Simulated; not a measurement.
# Se2GaRb, r2SCAN: a self-consistent calculation at fixed positions

Program: an electronic-structure code (development build), plane waves with its own PAW datasets. The cell is a known structure type with other elements put in, at an estimated volume. It was generated, and needn't be a real material.

## Input

Lengths are in Å, energies in eV and positions fractional. Keys for the starting density, mixing and convergence are left out.

```yaml
crystal:
  lattice:
    - [2.050704, 3.551916, 0.0]
    - [-2.050704, 3.551916, 0.0]
    - [0.0, -2.367944, 7.656181]
  atoms:
    - { symbol: Se, position: [0.23272, 0.23272, 0.69816] }
    - { symbol: Se, position: [0.76728, 0.76728, 0.30184] }
    - { symbol: Ga, position: [0.5, 0.5, 0.5] }
    - { symbol: Rb, position: [0.0, 0.0, 0.0] }
kpoints:
  mp_grid: { grid: [5, 5, 3], shift: [0.0, 0.0, 0.0] }
magnetization:
  spin_polarized: false
scf:
  occupations: { method: fermi_dirac }
  lower_state_search: "off"
hamiltonian:
  pseudopotentials: { kind: paw }
  xc: r2scan
basis:
  ecutwfc: 500
```

## Result

- Free energy: -18027.5622 eV per cell, -4506.8905 eV per atom (its zero depends on the PAW datasets)
- Energy extrapolated to zero smearing: -18027.5613 eV per cell
- Valence electrons: 54
- k-points at the start of the run: 24
- Spin: not polarised

Electrons near each atom are the smooth valence density's integral over a sphere (radii in Å: Se 1.40, Ga 1.40, Rb 1.40). The spheres may overlap, only waves up to 11 Å⁻¹ are summed, and the values aren't ionic charges.

| Atom | Electrons |
|---|---|
| Se 1 | 14.94 |
| Se 2 | 14.94 |
| Ga 3 | 11.51 |
| Rb 4 | 7.49 |

Long-wave Fourier components of the smooth valence density, as the integral over the cell of the density times exp(-iG·r), in electrons:

| h k l | d, Å | Re | Im |
|---|---|---|---|
| 0 0 1 | 7.656 | -14.0 | 0.00 |
| 0 0 2 | 3.828 | -4.53 | 0.00 |
| 1 1 -1 | 3.510 | -2.11 | 0.00 |
| 0 1 0 | 3.510 | -2.11 | 0.00 |
| 1 0 0 | 3.510 | -2.11 | 0.00 |
| 1 1 0 | 3.393 | -8.65 | 0.00 |
| 0 1 -1 | 3.393 | -8.65 | 0.00 |
| 1 0 -1 | 3.393 | -8.65 | 0.00 |
| 0 1 1 | 3.021 | 33.1 | 0.00 |
| 1 0 1 | 3.021 | 33.1 | 0.00 |
| 1 1 -2 | 3.021 | 33.1 | 0.00 |
| 0 1 -2 | 2.810 | 5.90 | 0.00 |
| 1 0 -2 | 2.810 | 5.90 | 0.00 |
| 1 1 1 | 2.810 | 5.90 | 0.00 |

This state isn't known to be the ground state.
